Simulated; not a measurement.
# Ru3Cs, a composed functional +U: a self-consistent calculation at fixed positions

Program: an electronic-structure code (development build), plane waves with its own PAW datasets. The cell is a known structure type with other elements put in, at an estimated volume. It was generated, and needn't be a real material.

## Input

Lengths are in Å, energies in eV and positions fractional. Keys for the starting density, mixing and convergence are left out.

```yaml
crystal:
  lattice:
    - [4.560542, 0.0, 0.0]
    - [0.0, 4.560542, 0.0]
    - [0.0, 0.0, 4.560542]
  atoms:
    - { symbol: Ru, position: [0.0, 0.5, 0.5] }
    - { symbol: Ru, position: [0.5, 0.0, 0.5] }
    - { symbol: Ru, position: [0.5, 0.5, 0.0] }
    - { symbol: Cs, position: [0.0, 0.0, 0.0] }
kpoints:
  mp_grid: { grid: [4, 4, 4], shift: [0.0, 0.0, 0.0] }
magnetization:
  spin_polarized: false
scf:
  occupations: { method: gaussian, width: 0.0772 }
  lower_state_search: "off"
hamiltonian:
  pseudopotentials: { kind: paw }
  xc:
    exchange: { pbe: { weight: 1.0, kappa: 0.828, mu: 0.1803 } }
    correlation: pbe
  hubbard:
    projectors: all-electron-ortho-atomic
    sites: [{ species: Ru, l: d, u_eff: 3.65 }]
basis:
  ecutwfc: 420
```

## Result

- Free energy: -23165.4004 eV per cell, -5791.3501 eV per atom (its zero depends on the PAW datasets)
- Energy extrapolated to zero smearing: -23165.3820 eV per cell
- Valence electrons: 57
- k-points at the start of the run: 10
- Spin: not polarised

Electrons near each atom are the smooth valence density's integral over a sphere (radii in Å: Ru 1.40, Cs 1.40). The spheres may overlap, only waves up to 11 Å⁻¹ are summed, and the values aren't ionic charges.

| Atom | Electrons |
|---|---|
| Ru 1 | 14.68 |
| Ru 2 | 14.68 |
| Ru 3 | 14.68 |
| Cs 4 | 6.72 |

Eigenvalues of the Hubbard occupation matrices (for one spin):

- Ru 1 4d: 0.70 0.70 0.71 0.71 0.97
- Ru 2 4d: 0.70 0.70 0.71 0.71 0.97
- Ru 3 4d: 0.70 0.70 0.71 0.71 0.97

Long-wave Fourier components of the smooth valence density, as its integral over the cell times exp(-iG·r), in electrons:

| h k l | d, Å | Re | Im |
|---|---|---|---|
| 0 0 1 | 4.561 | -7.33 | 0.00 |
| 0 1 0 | 4.561 | -7.33 | 0.00 |
| 1 0 0 | 4.561 | -7.33 | 0.00 |
| 0 1 1 | 3.225 | -6.90 | 0.00 |
| 0 1 -1 | 3.225 | -6.90 | 0.00 |
| 1 0 1 | 3.225 | -6.90 | 0.00 |
| 1 0 -1 | 3.225 | -6.90 | 0.00 |
| 1 1 0 | 3.225 | -6.90 | 0.00 |
| 1 -1 0 | 3.225 | -6.90 | 0.00 |
| 1 1 1 | 2.633 | 27.5 | 0.00 |
| 1 1 -1 | 2.633 | 27.5 | 0.00 |
| 1 -1 1 | 2.633 | 27.5 | 0.00 |
| 1 -1 -1 | 2.633 | 27.5 | 0.00 |
| 0 0 2 | 2.280 | 22.5 | 0.00 |

A later search on this cell and these settings reached a state 256 meV per atom lower, so the state above isn't the ground state.
